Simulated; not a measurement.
# NiCa2N2, LDA: a self-consistent calculation at fixed positions

Program: an electronic-structure code (development build), plane waves with its own PAW datasets. The cell is a slab in vacuum. It was generated, and needn't be a real material.

## Input

Lengths are in Å, energies in eV and positions fractional. Keys for the starting density, mixing and convergence are left out.

```yaml
crystal:
  lattice:
    - [8.483746, 0.0, 0.0]
    - [-0.801019, 3.437766, 0.0]
    - [0.0, 0.0, 12.934675]
  atoms:
    - { symbol: Ni, position: [0.210969, 0.128908, 0.166485] }
    - { symbol: Ca, position: [0.538452, 0.804409, 0.161673] }
    - { symbol: Ca, position: [0.894862, 0.468969, 0.151061] }
    - { symbol: "N", position: [0.756947, 0.869324, 0.044579] }
    - { symbol: "N", position: [0.382773, 0.196766, 0.067407] }
kpoints:
  mp_grid: { grid: [2, 5, 1], shift: [0.0, 0.5, 0.0] }
magnetization:
  spin_polarized: false
scf:
  occupations: { method: fermi_dirac, width: 0.0147 }
  lower_state_search: "off"
hamiltonian:
  pseudopotentials: { kind: paw }
  xc: lda
basis:
  ecutwfc: 420
```

## Result

- Free energy: -10059.0465 eV per cell, -2011.8093 eV per atom (its zero depends on the PAW datasets)
- Energy extrapolated to zero smearing: -10059.0380 eV per cell
- Valence electrons: 48
- k-points at the start of the run: 6
- Spin: not polarised

Electrons near each atom are the smooth valence density's integral over a sphere (radii in Å: Ni 1.38, Ca 1.40, N 1.02). The spheres may overlap, only waves up to 11 Å⁻¹ are summed, and the values aren't ionic charges.

| Atom | Electrons |
|---|---|
| Ni 1 | 17.33 |
| Ca 2 | 8.55 |
| Ca 3 | 8.47 |
| N 4 | 4.36 |
| N 5 | 4.39 |

Long-wave Fourier components of the smooth valence density, as its integral over the cell times exp(-iG·r), in electrons:

| h k l | d, Å | Re | Im |
|---|---|---|---|
| 0 0 1 | 12.935 | 28.9 | -34.3 |
| 1 0 0 | 8.262 | -0.84 | -7.57 |
| 1 0 1 | 6.963 | -9.74 | -2.93 |
| 1 0 -1 | 6.963 | 6.86 | -1.70 |
| 0 0 2 | 6.467 | -7.52 | -36.1 |
| 1 0 2 | 5.093 | -9.78 | 7.32 |
| 1 0 -2 | 5.093 | 4.56 | 7.46 |
| 0 0 3 | 4.312 | -25.7 | -10.0 |
| 2 0 0 | 4.131 | -9.55 | 0.81 |
| 2 0 1 | 3.935 | -7.79 | 8.71 |
| 2 0 -1 | 3.935 | -4.44 | -3.58 |
| 1 0 3 | 3.822 | -1.05 | 12.5 |
| 1 0 -3 | 3.822 | -4.83 | 9.05 |
| 2 0 2 | 3.482 | 0.69 | 11.7 |

This state isn't known to be the ground state.
